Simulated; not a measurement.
# Eu4Ga8, r2SCAN: a self-consistent calculation at fixed positions

Program: an electronic-structure code (development build), plane waves with its own PAW datasets. The cell is a slab in vacuum. It was generated, and needn't be a real material.

## Input

Lengths are in Å, energies in eV and positions fractional. Keys for the starting density, mixing and convergence are left out.

```yaml
crystal:
  lattice:
    - [4.187828, 0.0, 0.0]
    - [0.118232, -17.758653, 0.0]
    - [0.0, 0.0, 19.81721592]
  atoms:
    - { symbol: Eu, position: [0.044658, 0.9905, 0.44097341] }
    - { symbol: Eu, position: [0.057236, 0.518193, 0.4438971] }
    - { symbol: Eu, position: [0.078194, 0.253417, 0.42891999] }
    - { symbol: Eu, position: [0.122034, 0.744481, 0.44026514] }
    - { symbol: Ga, position: [0.097145, 0.125929, 0.57108001] }
    - { symbol: Ga, position: [0.526704, 0.647499, 0.50223745] }
    - { symbol: Ga, position: [0.063551, 0.361299, 0.56412342] }
    - { symbol: Ga, position: [0.595948, 0.834796, 0.49737973] }
    - { symbol: Ga, position: [0.572268, 0.121601, 0.49161628] }
    - { symbol: Ga, position: [0.044161, 0.612811, 0.56439635] }
    - { symbol: Ga, position: [0.725501, 0.377298, 0.49455869] }
    - { symbol: Ga, position: [0.056602, 0.882961, 0.56273584] }
kpoints:
  mp_grid: { grid: [4, 1, 1], shift: [0.5, 0.5, 0.0] }
magnetization:
  spin_polarized: false
scf:
  occupations: { method: fermi_dirac }
hamiltonian:
  pseudopotentials: { kind: paw }
  xc: r2scan
efield:
  axis: 3
  dipole_correction: true
basis:
  ecutwfc: 500
```

## Result

- Free energy: -65405.4978 eV per cell, -5450.4581 eV per atom (its zero depends on the PAW datasets)
- Energy extrapolated to zero smearing: -65405.0902 eV per cell
- Valence electrons: 172
- k-points at the start of the run: 2
- Spin: not polarised

Electrons near each atom are the smooth valence density's integral over a sphere (radii in Å: Eu 1.40, Ga 1.40). The spheres may overlap, only waves up to 11 Å⁻¹ are summed, and the values aren't ionic charges.

| Atom | Electrons |
|---|---|
| Eu 1 | 14.66 |
| Eu 2 | 14.68 |
| Eu 3 | 14.66 |
| Eu 4 | 14.78 |
| Ga 5 | 11.71 |
| Ga 6 | 12.14 |
| Ga 7 | 12.11 |
| Ga 8 | 12.06 |
| Ga 9 | 11.95 |
| Ga 10 | 11.89 |
| Ga 11 | 12.36 |
| Ga 12 | 11.80 |

Long-wave Fourier components of the smooth valence density, as its integral over the cell times exp(-iG·r), in electrons:

| h k l | d, Å | Re | Im |
|---|---|---|---|
| 0 0 1 | 19.817 | -161 | -5.49 |
| 0 1 0 | 17.759 | -1.45 | 4.40 |
| 0 1 1 | 13.225 | 2.03 | -4.85 |
| 0 1 -1 | 13.225 | 1.24 | -5.12 |
| 0 0 2 | 9.909 | 129 | 9.58 |
| 0 2 0 | 8.879 | -8.13 | -3.26 |
| 0 1 2 | 8.653 | -2.95 | 6.30 |
| 0 1 -2 | 8.653 | -1.28 | 6.55 |
| 0 2 1 | 8.103 | 7.61 | 4.75 |
| 0 2 -1 | 8.103 | 7.49 | 0.88 |
| 0 2 2 | 6.613 | -5.97 | -4.68 |
| 0 2 -2 | 6.613 | -6.13 | 1.39 |
| 0 0 3 | 6.606 | -86.9 | -11.8 |
| 0 1 3 | 6.191 | 3.93 | -8.07 |

This state isn't known to be the ground state.
